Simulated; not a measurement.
# Cs2Er2Cd2Se6, PBE: a self-consistent calculation at fixed positions

Program: an electronic-structure code (development build), plane waves with its own PAW datasets. The cell is a known structure type with other elements put in, then strained and with its atoms displaced. It was generated, and needn't be a real material.

## Input

Lengths are in Å, energies in eV and positions fractional. Keys for the starting density, mixing and convergence are left out.

```yaml
crystal:
  lattice:
    - [4.227963, 0.03557, 0.126894]
    - [2.047607, -8.232122, 0.106717]
    - [-0.331229, 0.060526, -11.244869]
  atoms:
    - { symbol: Cs, position: [0.741461, 0.515117, 0.748493] }
    - { symbol: Cs, position: [0.252039, 0.492714, 0.25432] }
    - { symbol: Er, position: [0.017891, 0.995348, 0.0024] }
    - { symbol: Er, position: [0.031441, 0.99304, 0.501677] }
    - { symbol: Cd, position: [0.45733, 0.086775, 0.743252] }
    - { symbol: Cd, position: [0.519062, 0.896567, 0.244589] }
    - { symbol: Se, position: [0.349658, 0.248333, 0.948982] }
    - { symbol: Se, position: [0.596755, 0.745914, 0.452248] }
    - { symbol: Se, position: [0.634774, 0.755693, 0.04979] }
    - { symbol: Se, position: [0.367755, 0.240557, 0.55165] }
    - { symbol: Se, position: [0.029826, 0.879033, 0.755607] }
    - { symbol: Se, position: [0.955333, 0.117814, 0.250467] }
kpoints:
  mp_grid: { grid: [5, 3, 2], shift: [0.5, 0.0, 0.0] }
magnetization:
  spin_polarized: false
scf:
  occupations: { method: fermi_dirac }
  lower_state_search: "off"
hamiltonian:
  pseudopotentials: { kind: paw }
  xc: pbe
basis:
  ecutwfc: 420
```

## Result

- Free energy: -84851.7080 eV per cell, -7070.9757 eV per atom (its zero depends on the PAW datasets)
- Energy extrapolated to zero smearing: -84851.0853 eV per cell
- Valence electrons: 198
- k-points at the start of the run: 16
- Spin: not polarised

Electrons near each atom are the smooth valence density's integral over a sphere (radii in Å: Cs 1.40, Er 1.40, Cd 1.40, Se 1.40). The spheres may overlap, only waves up to 11 Å⁻¹ are summed, and the values aren't ionic charges.

| Atom | Electrons |
|---|---|
| Cs 1 | 6.68 |
| Cs 2 | 6.68 |
| Er 3 | 19.86 |
| Er 4 | 19.87 |
| Cd 5 | 18.83 |
| Cd 6 | 18.81 |
| Se 7 | 14.96 |
| Se 8 | 15.00 |
| Se 9 | 15.05 |
| Se 10 | 15.04 |
| Se 11 | 15.04 |
| Se 12 | 15.00 |

Long-wave Fourier components of the smooth valence density, as its integral over the cell times exp(-iG·r), in electrons:

| h k l | d, Å | Re | Im |
|---|---|---|---|
| 0 0 1 | 11.229 | 0.00 | 0.37 |
| 0 1 0 | 8.249 | 80.1 | 3.69 |
| 0 1 -1 | 6.684 | -17.0 | -0.31 |
| 0 1 1 | 6.612 | 18.2 | 1.81 |
| 0 0 2 | 5.615 | 8.14 | -2.72 |
| 0 1 -2 | 4.666 | 0.76 | 3.29 |
| 0 1 2 | 4.617 | -0.10 | -3.39 |
| 0 2 0 | 4.124 | 5.38 | 1.72 |
| 1 0 0 | 4.107 | -8.04 | -9.40 |
| 1 1 0 | 4.074 | -10.7 | -9.86 |
| 1 0 -1 | 3.928 | -10.2 | 1.83 |
| 1 1 -1 | 3.906 | 23.4 | 6.43 |
| 0 2 -1 | 3.886 | -5.64 | 1.75 |
| 0 2 1 | 3.857 | 5.05 | 5.72 |

This state isn't known to be the ground state.
